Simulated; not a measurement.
# CeAs, PBE: a self-consistent calculation at fixed positions

Program: an electronic-structure code (development build), plane waves with its own PAW datasets. The cell is strained, with displaced atoms. It was generated, and needn't be a real material.

## Input

Lengths are in Å, energies in eV and positions fractional. Keys for the starting density, mixing and convergence are left out.

```yaml
crystal:
  lattice:
    - [0.05715, 3.065968, 2.982089]
    - [3.041066, 0.056058, 2.983181]
    - [3.069684, 3.095677, 0.02744]
  atoms:
    - { symbol: Ce, position: [0.982164, 0.976013, 0.032333], spin: 1, spin_axis: [1.0, 0.0, 0.0] }
    - { symbol: As, position: [0.466953, 0.54382, 0.480298] }
kpoints:
  mp_grid: { grid: [5, 5, 5], shift: [0.0, 0.5, 0.0] }
magnetization:
  noncollinear: true
  spin_orbit: false
  spin_spiral: { q: [0.0, 0.0, 0.0] }
scf:
  occupations: { method: fermi_dirac, width: 0.0179 }
hamiltonian:
  pseudopotentials: { kind: paw }
  xc: pbe
basis:
  ecutwfc: 420
```

## Result

- Free energy: -11434.4091 eV per cell, -5717.2045 eV per atom (its zero depends on the PAW datasets)
- Energy extrapolated to zero smearing: -11434.4075 eV per cell
- Valence electrons: 27
- k-points at the start of the run: 63
- Spin: spinor wavefunctions

Electrons near each atom are the smooth valence density's integral over a sphere (radii in Å: Ce 1.40, As 1.40). The spheres may overlap, only waves up to 11 Å⁻¹ are summed, and the values aren't ionic charges. The spin moments are the program's own, under a smooth weight round each atom that overlaps its neighbours', so an atom can show some of a neighbour's spin and they needn't add up to the total. Each is in the spiral's frame at its atom.

| Atom | Electrons | Spin moment (x, y, z), μB |
|---|---|---|
| Ce 1 | 9.31 | 0.69, 0.00, 0.00 |
| As 2 | 14.22 | -0.02, 0.00, 0.00 |

Long-wave Fourier components of the smooth valence density, as its integral over the cell times exp(-iG·r), in electrons:

| h k l | d, Å | Re | Im |
|---|---|---|---|
| 1 1 1 | 3.536 | -5.37 | -0.28 |
| 0 0 1 | 3.493 | -5.43 | -2.55 |
| 0 1 0 | 3.450 | -5.05 | 3.87 |
| 1 0 0 | 3.449 | -5.20 | -1.65 |
| 1 0 1 | 3.052 | 14.3 | 2.92 |
| 0 1 1 | 3.026 | 14.7 | -1.78 |
| 1 1 0 | 2.969 | 14.3 | 0.46 |
| 1 1 2 | 2.180 | 9.76 | 1.08 |
| 2 1 1 | 2.137 | 9.30 | 2.31 |
| 1 2 1 | 2.129 | 9.33 | -1.23 |
| 1 -1 0 | 2.119 | 8.64 | 3.43 |
| 0 1 -1 | 2.119 | 8.77 | -2.25 |
| 1 0 -1 | 2.109 | 9.29 | 1.22 |
| 2 1 2 | 1.855 | -4.97 | -2.49 |

This state isn't known to be the ground state. An open f shell has many self-consistent states, and a run often ends in a higher one.
